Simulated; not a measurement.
# BaTi2As2O8, r2SCAN: a self-consistent calculation at fixed positions

Program: an electronic-structure code (development build), plane waves with its own PAW datasets. The cell is a known structure type with other elements put in, at an estimated volume. It was generated, and needn't be a real material.

## Input

Lengths are in Å, energies in eV and positions fractional. Keys for the starting density, mixing and convergence are left out.

```yaml
crystal:
  lattice:
    - [5.01342794, 0.0, 0.0]
    - [-2.50671347, 4.34175668, 0.0]
    - [0.0, -2.89450149, 7.84038175]
  atoms:
    - { symbol: Ba, position: [0.0, 0.0, 0.0] }
    - { symbol: Ti, position: [0.17014, 0.34028, 0.51042] }
    - { symbol: Ti, position: [0.82986, 0.65972, 0.48958] }
    - { symbol: As, position: [0.42524, 0.85058, 0.27582] }
    - { symbol: As, position: [0.57476, 0.14942, 0.72418] }
    - { symbol: O, position: [0.35475, 0.7096, 0.06435] }
    - { symbol: O, position: [0.64525, 0.2904, 0.93565] }
    - { symbol: O, position: [0.13106, 0.56702, 0.34428] }
    - { symbol: O, position: [0.77726, 0.90832, 0.34428] }
    - { symbol: O, position: [0.43596, 0.21322, 0.34428] }
    - { symbol: O, position: [0.86894, 0.43298, 0.65572] }
    - { symbol: O, position: [0.22274, 0.09168, 0.65572] }
    - { symbol: O, position: [0.56404, 0.78678, 0.65572] }
kpoints:
  mp_grid: { grid: [4, 5, 3], shift: [0.0, 0.5, 0.0] }
magnetization:
  spin_polarized: false
scf:
  occupations: { method: fermi_dirac }
  lower_state_search: "off"
hamiltonian:
  pseudopotentials: { kind: paw }
  xc: r2scan
basis:
  ecutwfc: 500
```

## Result

- Free energy: -25257.7087 eV per cell, -1942.9007 eV per atom (its zero depends on the PAW datasets)
- Energy extrapolated to zero smearing: -25257.6253 eV per cell
- Valence electrons: 112
- k-points at the start of the run: 31
- Spin: not polarised

Electrons near each atom are the smooth valence density's integral over a sphere (radii in Å: Ba 1.40, Ti 1.40, As 1.40, O 0.95). The spheres may overlap, only waves up to 11 Å⁻¹ are summed, and the values aren't ionic charges.

| Atom | Electrons |
|---|---|
| Ba 1 | 7.29 |
| Ti 2 | 11.41 |
| Ti 3 | 11.41 |
| As 4 | 16.81 |
| As 5 | 16.81 |
| O 6 | 5.80 |
| O 7 | 5.80 |
| O 8 | 5.86 |
| O 9 | 5.86 |
| O 10 | 5.86 |
| O 11 | 5.86 |
| O 12 | 5.86 |
| O 13 | 5.86 |

Long-wave Fourier components of the smooth valence density, as its integral over the cell times exp(-iG·r), in electrons:

| h k l | d, Å | Re | Im |
|---|---|---|---|
| 0 0 1 | 7.840 | -26.7 | 0.00 |
| 1 0 0 | 4.270 | -13.9 | 0.00 |
| 0 1 -1 | 4.270 | -13.9 | 0.00 |
| 1 -1 0 | 4.270 | -13.9 | 0.00 |
| 0 1 0 | 4.073 | 8.21 | 0.00 |
| 1 0 -1 | 4.073 | 8.21 | 0.00 |
| 1 -1 1 | 4.073 | 8.20 | 0.00 |
| 0 0 2 | 3.920 | -3.38 | 0.00 |
| 1 0 1 | 3.493 | -18.4 | 0.00 |
| 1 -1 -1 | 3.493 | -18.4 | 0.00 |
| 0 1 -2 | 3.493 | -18.4 | 0.00 |
| 0 1 1 | 3.191 | 27.5 | 0.00 |
| 1 0 -2 | 3.191 | 27.5 | 0.00 |
| 1 -1 2 | 3.191 | 27.5 | 0.00 |

This state isn't known to be the ground state.
